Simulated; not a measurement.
# ClLuO4Bi2ZnAgF3, PBE: a self-consistent calculation at fixed positions

Program: an electronic-structure code (development build), plane waves with its own PAW datasets. The cell is a stack of two films. It was generated, and needn't be a real material.

## Input

Lengths are in Å, energies in eV and positions fractional. Keys for the starting density, mixing and convergence are left out.

```yaml
crystal:
  lattice:
    - [3.806884, -0.000353, -0.031429]
    - [0.000353, -3.703477, 0.005532]
    - [-0.108744, -0.019141, 12.654298]
  atoms:
    - { symbol: Cl, position: [0.835397, 0.473826, 0.056966] }
    - { symbol: Lu, position: [0.82756, 0.473484, 0.403809] }
    - { symbol: O, position: [0.849946, 0.005607, 0.296385] }
    - { symbol: O, position: [0.358337, 0.500768, 0.303012] }
    - { symbol: O, position: [0.854409, 0.977025, 0.499931] }
    - { symbol: O, position: [0.343728, 0.485125, 0.512649] }
    - { symbol: Bi, position: [0.383735, 0.996162, 0.22073] }
    - { symbol: Bi, position: [0.346744, 0.948411, 0.578184] }
    - { symbol: Zn, position: [0.598347, 0.472409, 0.739855] }
    - { symbol: Ag, position: [0.113096, 0.974698, 0.876576] }
    - { symbol: F, position: [0.605953, 0.486011, 0.881665] }
    - { symbol: F, position: [0.58135, 0.011473, 0.731589] }
    - { symbol: F, position: [0.099991, 0.491629, 0.732375] }
kpoints:
  mp_grid: { grid: [5, 5, 2], shift: [0.0, 0.5, 0.0] }
magnetization:
  spin_polarized: false
scf:
  occupations: { method: methfessel_paxton, width: 0.2765 }
  lower_state_search: "off"
hamiltonian:
  pseudopotentials: { kind: paw }
  xc: pbe
basis:
  ecutwfc: 420
```

## Result

- Free energy: -56208.8427 eV per cell, -4323.7571 eV per atom (its zero depends on the PAW datasets)
- Energy extrapolated to zero smearing: -56208.8483 eV per cell
- Valence electrons: 138
- k-points at the start of the run: 26
- Spin: not polarised

Electrons near each atom are the smooth valence density's integral over a sphere (radii in Å: Cl 1.28, Lu 1.40, O 0.95, Bi 1.40, Zn 1.40, Ag 1.40, F 0.96). The spheres may overlap, only waves up to 11 Å⁻¹ are summed, and the values aren't ionic charges.

| Atom | Electrons |
|---|---|
| Cl 1 | 6.17 |
| Lu 2 | 23.20 |
| O 3 | 5.83 |
| O 4 | 5.82 |
| O 5 | 5.83 |
| O 6 | 5.90 |
| Bi 7 | 13.01 |
| Bi 8 | 13.37 |
| Zn 9 | 13.04 |
| Ag 10 | 17.79 |
| F 11 | 6.73 |
| F 12 | 6.90 |
| F 13 | 6.77 |

Long-wave Fourier components of the smooth valence density, as its integral over the cell times exp(-iG·r), in electrons:

| h k l | d, Å | Re | Im |
|---|---|---|---|
| 0 0 1 | 12.653 | -23.0 | 8.61 |
| 0 0 2 | 6.327 | -12.8 | 27.2 |
| 0 0 3 | 4.218 | -9.39 | -2.59 |
| 1 0 0 | 3.807 | -2.82 | 5.71 |
| 0 1 0 | 3.704 | -5.88 | -1.19 |
| 1 0 -1 | 3.662 | -5.40 | -3.48 |
| 1 0 1 | 3.628 | 11.2 | -13.7 |
| 0 1 1 | 3.557 | 9.41 | 4.10 |
| 0 1 -1 | 3.551 | 13.8 | -2.97 |
| 1 0 -2 | 3.286 | 30.8 | -14.9 |
| 1 0 2 | 3.238 | -0.21 | 24.6 |
| 0 1 2 | 3.200 | -1.82 | -12.5 |
| 0 1 -2 | 3.192 | -7.15 | 17.1 |
| 0 0 4 | 3.163 | 1.77 | 4.01 |

This state isn't known to be the ground state.
